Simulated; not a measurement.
# La2Os4, r2SCAN with spin-orbit coupling: a self-consistent calculation at fixed positions

Program: an electronic-structure code (development build), plane waves with its own PAW datasets. The cell is strained, with displaced atoms. It was generated, and needn't be a real material.

## Input

Lengths are in Å, energies in eV and positions fractional. Keys for the starting density, mixing and convergence are left out.

```yaml
crystal:
  lattice:
    - [-0.052429, 3.969148, 3.936822]
    - [3.90987, 0.008569, 3.875824]
    - [3.849301, 3.847581, 0.069138]
  atoms:
    - { symbol: La, position: [0.999008, 0.980773, 0.996166] }
    - { symbol: La, position: [0.248631, 0.274071, 0.258066] }
    - { symbol: Os, position: [0.581476, 0.635324, 0.630218] }
    - { symbol: Os, position: [0.128858, 0.595429, 0.638026] }
    - { symbol: Os, position: [0.592854, 0.595444, 0.161648] }
    - { symbol: Os, position: [0.619663, 0.13348, 0.631496] }
kpoints:
  mp_grid: { grid: [4, 4, 4], shift: [0.0, 0.5, 0.5] }
magnetization:
  noncollinear: true
  spin_orbit: true
scf:
  occupations: { method: fermi_dirac, width: 0.1059 }
hamiltonian:
  pseudopotentials: { kind: paw_fr }
  xc: r2scan
basis:
  ecutwfc: 500
```

## Result

- Free energy: -57992.9232 eV per cell, -9665.4872 eV per atom (its zero depends on the PAW datasets)
- Energy extrapolated to zero smearing: -57992.8025 eV per cell
- Valence electrons: 86
- k-points at the start of the run: 32
- Spin: spinor wavefunctions, with every site's spin moment under 0.01 μB

Electrons near each atom are the smooth valence density's integral over a sphere (radii in Å: La 1.40, Os 1.40). The spheres may overlap, only waves up to 11 Å⁻¹ are summed, and the values aren't ionic charges.

| Atom | Electrons |
|---|---|
| La 1 | 8.37 |
| La 2 | 8.43 |
| Os 3 | 14.93 |
| Os 4 | 14.93 |
| Os 5 | 14.97 |
| Os 6 | 14.91 |

Long-wave Fourier components of the smooth valence density, as its integral over the cell times exp(-iG·r), in electrons:

| h k l | d, Å | Re | Im |
|---|---|---|---|
| 1 0 0 | 4.586 | -14.8 | 5.54 |
| 1 1 1 | 4.505 | -9.36 | -9.72 |
| 0 1 0 | 4.491 | -14.5 | 8.09 |
| 0 0 1 | 4.399 | -11.7 | 10.3 |
| 0 1 1 | 3.905 | 1.69 | 2.06 |
| 1 0 1 | 3.901 | 4.15 | 0.68 |
| 1 1 0 | 3.870 | 5.03 | 2.52 |
| 1 -1 0 | 2.801 | 6.57 | 4.13 |
| 2 1 1 | 2.795 | 7.02 | -1.52 |
| 1 2 1 | 2.753 | 5.61 | 4.72 |
| 1 0 -1 | 2.745 | 6.95 | -0.73 |
| 1 1 2 | 2.721 | 6.35 | -1.60 |
| 0 1 -1 | 2.703 | 6.76 | -1.33 |
| 2 0 1 | 2.392 | 10.6 | 12.7 |

This state isn't known to be the ground state.
